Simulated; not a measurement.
# Yb2, PBE: a self-consistent calculation at fixed positions

Program: an electronic-structure code (development build), plane waves with its own PAW datasets. The cell is a known structure type with other elements put in, then strained and with its atoms displaced. It was generated, and needn't be a real material.

## Input

Lengths are in Å, energies in eV and positions fractional. Keys for the starting density, mixing and convergence are left out.

```yaml
crystal:
  lattice:
    - [1.747892, 3.004471, -0.009649]
    - [-1.82018, 3.046207, 0.00116]
    - [-0.016969, -0.007694, 5.55596]
  atoms:
    - { symbol: Yb, position: [0.34478, 0.328118, 0.24337] }
    - { symbol: Yb, position: [0.677563, 0.678735, 0.756836] }
kpoints:
  mp_grid: { grid: [6, 6, 3], shift: [0.5, 0.0, 0.0] }
magnetization:
  spin_polarized: false
scf:
  occupations: { method: fermi_dirac }
  lower_state_search: "off"
hamiltonian:
  pseudopotentials: { kind: paw }
  xc: pbe
basis:
  ecutwfc: 420
```

## Result

- Free energy: -27589.9785 eV per cell, -13794.9892 eV per atom (its zero depends on the PAW datasets)
- Energy extrapolated to zero smearing: -27589.8940 eV per cell
- Valence electrons: 48
- k-points at the start of the run: 54
- Spin: not polarised

Electrons near each atom are the smooth valence density's integral over a sphere (radii in Å: Yb 1.40). The spheres may overlap, only waves up to 11 Å⁻¹ are summed, and the values aren't ionic charges.

| Atom | Electrons |
|---|---|
| Yb 1 | 22.10 |
| Yb 2 | 22.10 |

Long-wave Fourier components of the smooth valence density, as its integral over the cell times exp(-iG·r), in electrons:

| h k l | d, Å | Re | Im |
|---|---|---|---|
| 0 0 1 | 5.556 | 1.79 | 0.00 |
| 0 1 0 | 3.105 | -15.1 | 0.33 |
| 1 0 0 | 3.042 | -16.5 | 1.16 |
| 1 1 0 | 3.025 | -17.8 | 1.64 |
| 0 0 2 | 2.778 | -31.1 | 0.04 |
| 0 1 1 | 2.715 | -28.1 | 0.62 |
| 0 1 -1 | 2.706 | 26.9 | -0.56 |
| 1 0 -1 | 2.675 | 25.7 | -1.79 |
| 1 0 1 | 2.660 | -26.9 | 1.91 |
| 1 1 -1 | 2.660 | -26.1 | 2.38 |
| 1 1 1 | 2.653 | 24.7 | -2.29 |
| 0 1 2 | 2.074 | 9.34 | -0.21 |
| 0 1 -2 | 2.066 | 13.0 | -0.26 |
| 1 0 -2 | 2.058 | 14.1 | -0.97 |

This state isn't known to be the ground state.
